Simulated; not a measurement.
# Ca2Bi4, r2SCAN: a self-consistent calculation at fixed positions

Program: an electronic-structure code (development build), plane waves with its own PAW datasets. The cell is strained, with displaced atoms. It was generated, and needn't be a real material.

## Input

Lengths are in Å, energies in eV and positions fractional. Keys for the starting density, mixing and convergence are left out.

```yaml
crystal:
  lattice:
    - [4.805027, 0.003373, 0.001518]
    - [2.396385, -8.703975, -0.000248]
    - [-0.00149, -0.000544, -4.699207]
  atoms:
    - { symbol: Ca, position: [0.087114, 0.816361, 0.731301] }
    - { symbol: Ca, position: [0.966393, 0.18696, 0.30316] }
    - { symbol: Bi, position: [0.520886, 0.106682, 0.694938] }
    - { symbol: Bi, position: [0.57789, 0.900148, 0.164322] }
    - { symbol: Bi, position: [0.68717, 0.472037, 0.71059] }
    - { symbol: Bi, position: [0.269411, 0.490275, 0.274576] }
kpoints:
  mp_grid: { grid: [4, 2, 4], shift: [0.5, 0.0, 0.5] }
magnetization:
  spin_polarized: false
scf:
  occupations: { method: fermi_dirac }
  lower_state_search: "off"
hamiltonian:
  pseudopotentials: { kind: paw }
  xc: r2scan
basis:
  ecutwfc: 500
```

## Result

- Free energy: -53290.0941 eV per cell, -8881.6823 eV per atom (its zero depends on the PAW datasets)
- Energy extrapolated to zero smearing: -53290.0516 eV per cell
- Valence electrons: 80
- k-points at the start of the run: 16
- Spin: not polarised

Electrons near each atom are the smooth valence density's integral over a sphere (radii in Å: Ca 1.40, Bi 1.40). The spheres may overlap, only waves up to 11 Å⁻¹ are summed, and the values aren't ionic charges.

| Atom | Electrons |
|---|---|
| Ca 1 | 8.36 |
| Ca 2 | 8.42 |
| Bi 3 | 12.99 |
| Bi 4 | 12.98 |
| Bi 5 | 12.87 |
| Bi 6 | 12.87 |

Long-wave Fourier components of the smooth valence density, as its integral over the cell times exp(-iG·r), in electrons:

| h k l | d, Å | Re | Im |
|---|---|---|---|
| 0 1 0 | 8.706 | 1.80 | -3.79 |
| 0 0 1 | 4.699 | -5.85 | 1.03 |
| 1 0 0 | 4.633 | -13.1 | 3.67 |
| 1 1 0 | 4.630 | -1.92 | 6.37 |
| 0 2 0 | 4.353 | 16.8 | 4.96 |
| 0 1 1 | 4.136 | 4.75 | 8.41 |
| 0 1 -1 | 4.135 | 4.20 | 6.34 |
| 1 -1 0 | 3.704 | -8.20 | 3.79 |
| 1 2 0 | 3.699 | -19.1 | 1.30 |
| 1 0 -1 | 3.300 | 7.14 | 5.20 |
| 1 1 -1 | 3.299 | -6.15 | -8.48 |
| 1 0 1 | 3.298 | -12.3 | -3.19 |
| 1 1 1 | 3.297 | -4.50 | 6.37 |
| 0 2 1 | 3.194 | 3.99 | 5.96 |

This state isn't known to be the ground state.
